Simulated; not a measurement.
# Zn13Ni, RPBE: a self-consistent calculation at fixed positions

Program: an electronic-structure code (development build), plane waves with its own PAW datasets. The cell is a known structure type with other elements put in, at an estimated volume. It was generated, and needn't be a real material.

## Input

Lengths are in Å, energies in eV and positions fractional. Keys for the starting density, mixing and convergence are left out.

```yaml
crystal:
  lattice:
    - [3.6438504, 3.74671015, 3.97622613]
    - [3.6438504, -3.74671015, 3.97622613]
    - [2.97243579, 0.0, -3.97622613]
  atoms:
    - { symbol: Zn, position: [0.3755, 0.7805, 0.322] }
    - { symbol: Zn, position: [0.2195, 0.6245, 0.678] }
    - { symbol: Zn, position: [0.6245, 0.2195, 0.678] }
    - { symbol: Zn, position: [0.7805, 0.3755, 0.322] }
    - { symbol: Ni, position: [0.0, 0.0, 0.5] }
    - { symbol: Zn, position: [0.353, 0.0, 0.8] }
    - { symbol: Zn, position: [0.0, 0.647, 0.2] }
    - { symbol: Zn, position: [0.647, 0.0, 0.2] }
    - { symbol: Zn, position: [0.0, 0.353, 0.8] }
    - { symbol: Zn, position: [0.219, 0.219, 0.361] }
    - { symbol: Zn, position: [0.781, 0.781, 0.639] }
    - { symbol: Zn, position: [0.611, 0.611, 0.93] }
    - { symbol: Zn, position: [0.389, 0.389, 0.07] }
    - { symbol: Zn, position: [0.0, 0.0, 0.0] }
kpoints:
  mp_grid: { grid: [3, 3, 4], shift: [0.5, 0.5, 0.5] }
magnetization:
  spin_polarized: false
scf:
  occupations: { method: gaussian, width: 0.133 }
  lower_state_search: "off"
hamiltonian:
  pseudopotentials: { kind: paw }
  xc: rpbe
basis:
  ecutwfc: 420
```

## Result

- Free energy: -49062.9411 eV per cell, -3504.4958 eV per atom (its zero depends on the PAW datasets)
- Energy extrapolated to zero smearing: -49062.9233 eV per cell
- Valence electrons: 174
- k-points at the start of the run: 12
- Spin: not polarised

Electrons near each atom are the smooth valence density's integral over a sphere (radii in Å: Zn 1.40, Ni 1.38). The spheres may overlap, only waves up to 11 Å⁻¹ are summed, and the values aren't ionic charges.

| Atom | Electrons |
|---|---|
| Zn 1 | 11.36 |
| Zn 2 | 11.36 |
| Zn 3 | 11.36 |
| Zn 4 | 11.36 |
| Ni 5 | 17.95 |
| Zn 6 | 11.47 |
| Zn 7 | 11.47 |
| Zn 8 | 11.47 |
| Zn 9 | 11.47 |
| Zn 10 | 11.40 |
| Zn 11 | 11.40 |
| Zn 12 | 11.50 |
| Zn 13 | 11.50 |
| Zn 14 | 11.54 |

Long-wave Fourier components of the smooth valence density, as its integral over the cell times exp(-iG·r), in electrons:

| h k l | d, Å | Re | Im |
|---|---|---|---|
| 0 1 0 | 6.119 | 12.5 | 0.00 |
| 1 0 0 | 6.119 | 12.5 | 0.00 |
| 1 1 0 | 5.299 | 9.15 | 0.00 |
| 0 0 1 | 4.878 | -5.63 | 0.00 |
| 0 1 -1 | 4.031 | -14.4 | 0.00 |
| 1 0 -1 | 4.031 | -14.4 | 0.00 |
| 1 1 -1 | 3.976 | -10.6 | 0.00 |
| 1 -1 0 | 3.747 | 8.24 | 0.00 |
| 1 0 1 | 3.629 | -14.5 | 0.00 |
| 0 1 1 | 3.629 | -14.5 | 0.00 |
| 1 1 1 | 3.296 | -4.60 | 0.00 |
| 1 2 0 | 3.196 | 5.56 | 0.00 |
| 2 1 0 | 3.196 | 5.56 | 0.00 |
| 0 2 0 | 3.059 | 6.25 | 0.00 |

This state isn't known to be the ground state.
